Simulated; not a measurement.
# Cr2S4Na2, PBEsol +U: a self-consistent calculation at fixed positions

Program: an electronic-structure code (development build), plane waves with its own PAW datasets. The cell is a known structure type with other elements put in, at an estimated volume. It was generated, and needn't be a real material.

## Input

Lengths are in Å, energies in eV and positions fractional. Keys for the starting density, mixing and convergence are left out.

```yaml
crystal:
  lattice:
    - [1.791069, 3.102218, 0.0]
    - [-3.582138, 6.204436, 0.0]
    - [0.0, 0.0, 6.239719]
  symmetry: { detect: false, time_reversal: true }
  atoms:
    - { symbol: Cr, position: [0.0, 0.0, 0.0], spin: 3.0 }
    - { symbol: Cr, position: [0.0, 0.5, 0.0], spin: 3.0 }
    - { symbol: S, position: [0.3333, 0.1667, 0.2247] }
    - { symbol: S, position: [0.3333, 0.6667, 0.2247] }
    - { symbol: S, position: [0.6667, 0.3333, 0.7753] }
    - { symbol: S, position: [0.6667, 0.8333, 0.7753] }
    - { symbol: Na, position: [0.0, 0.0, 0.5] }
    - { symbol: Na, position: [0.0, 0.5, 0.5] }
kpoints:
  mp_grid: { grid: [6, 3, 3], shift: [0.0, 0.0, 0.5] }
magnetization:
  spin_polarized: true
scf:
  occupations: { method: fermi_dirac, width: 0.1226 }
  lower_state_search: standard
hamiltonian:
  pseudopotentials: { kind: paw }
  xc: pbesol
  hubbard:
    projectors: all-electron-ortho-atomic
    sites: [{ species: Cr, l: d, u_eff: 1.14 }]
    double_counting: amf
basis:
  ecutwfc: 420
```

## Result

- Free energy: -13196.9970 eV per cell, -1649.6246 eV per atom (its zero depends on the PAW datasets)
- Energy extrapolated to zero smearing: -13196.9950 eV per cell
- Valence electrons: 70
- k-points at the start of the run: 28
- Spin: collinear
- Total spin moment of the cell: about 0.0 μB

Electrons near each atom are the smooth valence density's integral over a sphere (radii in Å: Cr 1.40, S 1.32, Na 1.40). The spheres may overlap, only waves up to 11 Å⁻¹ are summed, and the values aren't ionic charges. The spin moments are the program's own, from other spheres that don't overlap.

| Atom | Electrons | Spin moment, μB |
|---|---|---|
| Cr 1 | 13.16 | -2.62 |
| Cr 2 | 13.16 | 2.62 |
| S 3 | 5.37 | 0.01 |
| S 4 | 5.37 | -0.01 |
| S 5 | 5.37 | -0.01 |
| S 6 | 5.37 | 0.01 |
| Na 7 | 8.50 | 0.00 |
| Na 8 | 8.50 | 0.00 |

Long-wave Fourier components of the smooth valence density, as the integral over the cell of the density times exp(-iG·r), in electrons:

| h k l | d, Å | Re | Im |
|---|---|---|---|
| 0 0 1 | 6.240 | 11.8 | 0.00 |
| 0 0 2 | 3.120 | 21.8 | 0.00 |
| 1 0 0 | 3.102 | 26.9 | 0.00 |
| 0 2 0 | 3.102 | 27.0 | 0.00 |
| 1 2 0 | 3.102 | 26.9 | 0.00 |
| 1 0 1 | 2.778 | -3.76 | 0.00 |
| 1 0 -1 | 2.778 | 11.9 | 0.00 |
| 0 2 1 | 2.778 | -3.73 | 0.00 |
| 0 2 -1 | 2.778 | 11.9 | 0.00 |
| 1 2 1 | 2.778 | 11.9 | 0.00 |
| 1 2 -1 | 2.778 | -3.76 | 0.00 |
| 1 0 2 | 2.200 | 26.9 | 0.00 |
| 1 0 -2 | 2.200 | 29.3 | 0.00 |
| 0 2 2 | 2.200 | 26.9 | 0.00 |

This state isn't known to be the ground state.
